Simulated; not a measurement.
# Fe8B8, PBE: a self-consistent calculation at fixed positions

Program: an electronic-structure code (development build), plane waves with its own PAW datasets. The cell is a slab in vacuum. It was generated, and needn't be a real material.

## Input

Lengths are in Å, energies in eV and positions fractional. Keys for the starting density, mixing and convergence are left out.

```yaml
crystal:
  lattice:
    - [8.053873, 0.0, 0.0]
    - [0.056113, 4.012795, 0.0]
    - [0.0, 0.0, 14.04247]
  atoms:
    - { symbol: Fe, position: [0.159384, 0.123626, 0.005685] }
    - { symbol: Fe, position: [0.907522, 0.056107, 0.162982] }
    - { symbol: Fe, position: [0.615134, 0.897803, 0.124295] }
    - { symbol: Fe, position: [0.293535, 0.837528, 0.273336] }
    - { symbol: Fe, position: [0.07931, 0.680616, 0.143552] }
    - { symbol: Fe, position: [0.814789, 0.64369, 0.267874] }
    - { symbol: Fe, position: [0.658057, 0.371442, 0.016131] }
    - { symbol: Fe, position: [0.377789, 0.411114, 0.170707] }
    - { symbol: B, position: [0.842866, 0.574121, 0.118958] }
    - { symbol: B, position: [0.548759, 0.598537, 0.250369] }
    - { symbol: B, position: [0.908827, 0.332238, 0.012641] }
    - { symbol: B, position: [0.643845, 0.409405, 0.16584] }
    - { symbol: B, position: [0.42554, 0.068385, 0.025436] }
    - { symbol: B, position: [0.137129, 0.124436, 0.158421] }
    - { symbol: B, position: [0.336464, 0.920102, 0.124852] }
    - { symbol: B, position: [0.042365, 0.898751, 0.260563] }
kpoints:
  mp_grid: { grid: [3, 5, 1], shift: [0.0, 0.0, 0.0] }
magnetization:
  spin_polarized: false
scf:
  occupations: { method: fermi_dirac }
  lower_state_search: "off"
hamiltonian:
  pseudopotentials: { kind: paw }
  xc: pbe
basis:
  ecutwfc: 420
```

## Result

- Free energy: -37076.2019 eV per cell, -2317.2626 eV per atom (its zero depends on the PAW datasets)
- Energy extrapolated to zero smearing: -37075.7391 eV per cell
- Valence electrons: 152
- k-points at the start of the run: 8
- Spin: not polarised

Electrons near each atom are the smooth valence density's integral over a sphere (radii in Å: Fe 1.40, B 1.15). The spheres may overlap, only waves up to 11 Å⁻¹ are summed, and the values aren't ionic charges.

| Atom | Electrons |
|---|---|
| Fe 1 | 15.48 |
| Fe 2 | 16.93 |
| Fe 3 | 16.19 |
| Fe 4 | 15.72 |
| Fe 5 | 16.88 |
| Fe 6 | 15.76 |
| Fe 7 | 15.74 |
| Fe 8 | 16.25 |
| B 9 | 3.24 |
| B 10 | 3.06 |
| B 11 | 2.62 |
| B 12 | 3.37 |
| B 13 | 2.76 |
| B 14 | 3.46 |
| B 15 | 3.21 |
| B 16 | 3.26 |

Long-wave Fourier components of the smooth valence density, as its integral over the cell times exp(-iG·r), in electrons:

| h k l | d, Å | Re | Im |
|---|---|---|---|
| 0 0 1 | 14.043 | 76.7 | -99.3 |
| 1 0 0 | 8.053 | 5.59 | 0.23 |
| 0 0 2 | 7.021 | -20.0 | -62.4 |
| 1 0 1 | 6.986 | 0.82 | -2.25 |
| 1 0 -1 | 6.986 | 1.85 | 7.48 |
| 1 0 2 | 5.292 | -0.66 | 1.76 |
| 1 0 -2 | 5.292 | -8.36 | 5.56 |
| 0 0 3 | 4.681 | -15.2 | 3.50 |
| 1 0 3 | 4.047 | 2.21 | 3.75 |
| 1 0 -3 | 4.047 | -10.9 | -4.04 |
| 2 0 0 | 4.027 | -13.4 | -5.50 |
| 0 1 0 | 4.013 | 5.73 | 10.3 |
| 2 0 1 | 3.871 | 16.0 | -17.6 |
| 2 0 -1 | 3.871 | -15.0 | -32.0 |

This state isn't known to be the ground state.
